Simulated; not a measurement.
# Al2V4O8, PBE +U: a self-consistent calculation at fixed positions

Program: an electronic-structure code (development build), plane waves with its own PAW datasets. The cell is strained, with displaced atoms. It was generated, and needn't be a real material.

## Input

Lengths are in Å, energies in eV and positions fractional. Keys for the starting density, mixing and convergence are left out.

```yaml
crystal:
  lattice:
    - [0.109411, 4.045475, 4.003648]
    - [4.230699, -0.050829, 4.163887]
    - [4.145775, 4.12079, 0.034095]
  atoms:
    - { symbol: Al, position: [0.008309, 0.982613, 0.014214] }
    - { symbol: Al, position: [0.251497, 0.26142, 0.232635] }
    - { symbol: V, position: [0.651342, 0.626562, 0.610573] }
    - { symbol: V, position: [0.101866, 0.640217, 0.625906] }
    - { symbol: V, position: [0.642372, 0.621568, 0.143434] }
    - { symbol: V, position: [0.610813, 0.130071, 0.619587] }
    - { symbol: O, position: [0.357298, 0.380777, 0.378316] }
    - { symbol: O, position: [0.376618, 0.879301, 0.85757] }
    - { symbol: O, position: [0.374882, 0.378816, 0.872642] }
    - { symbol: O, position: [0.897929, 0.369188, 0.874305] }
    - { symbol: O, position: [0.863458, 0.370745, 0.401239] }
    - { symbol: O, position: [0.871926, 0.87024, 0.883528] }
    - { symbol: O, position: [0.355416, 0.887772, 0.37133] }
    - { symbol: O, position: [0.894191, 0.881236, 0.376607] }
kpoints:
  mp_grid: { grid: [4, 4, 4], shift: [0.5, 0.5, 0.5] }
magnetization:
  spin_polarized: true
scf:
  occupations: { method: fermi_dirac, width: 0.021 }
hamiltonian:
  pseudopotentials: { kind: paw }
  xc: pbe
  hubbard:
    projectors: all-electron-ortho-atomic
    sites: [{ species: V, l: d, u: 5.07, j: 0.42 }]
basis:
  ecutwfc: 420
```

## Result

- Free energy: -17266.6012 eV per cell, -1233.3287 eV per atom (its zero depends on the PAW datasets)
- Energy extrapolated to zero smearing: -17266.6012 eV per cell
- Valence electrons: 106
- k-points at the start of the run: 32
- Spin: collinear
- Total spin moment of the cell: about 0.0 μB

Electrons near each atom are the smooth valence density's integral over a sphere (radii in Å: Al 1.40, V 1.40, O 0.95). The spheres may overlap, only waves up to 11 Å⁻¹ are summed, and the values aren't ionic charges. The spin moments are the program's own, from other spheres that don't overlap.

| Atom | Electrons | Spin moment, μB |
|---|---|---|
| Al 1 | 4.31 | 0.00 |
| Al 2 | 4.33 | 0.00 |
| V 3 | 12.78 | -1.97 |
| V 4 | 12.96 | -1.50 |
| V 5 | 12.79 | 1.99 |
| V 6 | 12.64 | 1.55 |
| O 7 | 5.83 | -0.01 |
| O 8 | 5.88 | -0.01 |
| O 9 | 5.86 | 0.01 |
| O 10 | 5.82 | 0.01 |
| O 11 | 5.92 | -0.01 |
| O 12 | 5.86 | -0.01 |
| O 13 | 5.83 | 0.01 |
| O 14 | 5.94 | 0.01 |

Long-wave Fourier components of the smooth valence density, as the integral over the cell of the density times exp(-iG·r), in electrons:

| h k l | d, Å | Re | Im |
|---|---|---|---|
| 0 1 0 | 4.851 | -12.9 | 13.6 |
| 1 1 1 | 4.771 | -13.7 | -13.8 |
| 0 0 1 | 4.719 | -15.9 | 12.5 |
| 1 0 0 | 4.604 | -9.43 | 14.1 |
| 0 1 1 | 4.130 | 1.04 | -0.02 |
| 1 0 1 | 4.107 | 0.40 | -0.45 |
| 1 1 0 | 4.062 | -3.38 | -0.12 |
| 1 2 1 | 2.967 | 0.69 | -2.49 |
| 0 1 -1 | 2.934 | 0.64 | -1.01 |
| 1 1 2 | 2.922 | 0.66 | 4.55 |
| 1 -1 0 | 2.902 | 1.34 | -5.37 |
| 2 1 1 | 2.844 | 0.15 | -3.27 |
| 1 0 -1 | 2.829 | 0.43 | -2.22 |
| 0 2 1 | 2.521 | 9.12 | 8.41 |

This state isn't known to be the ground state.
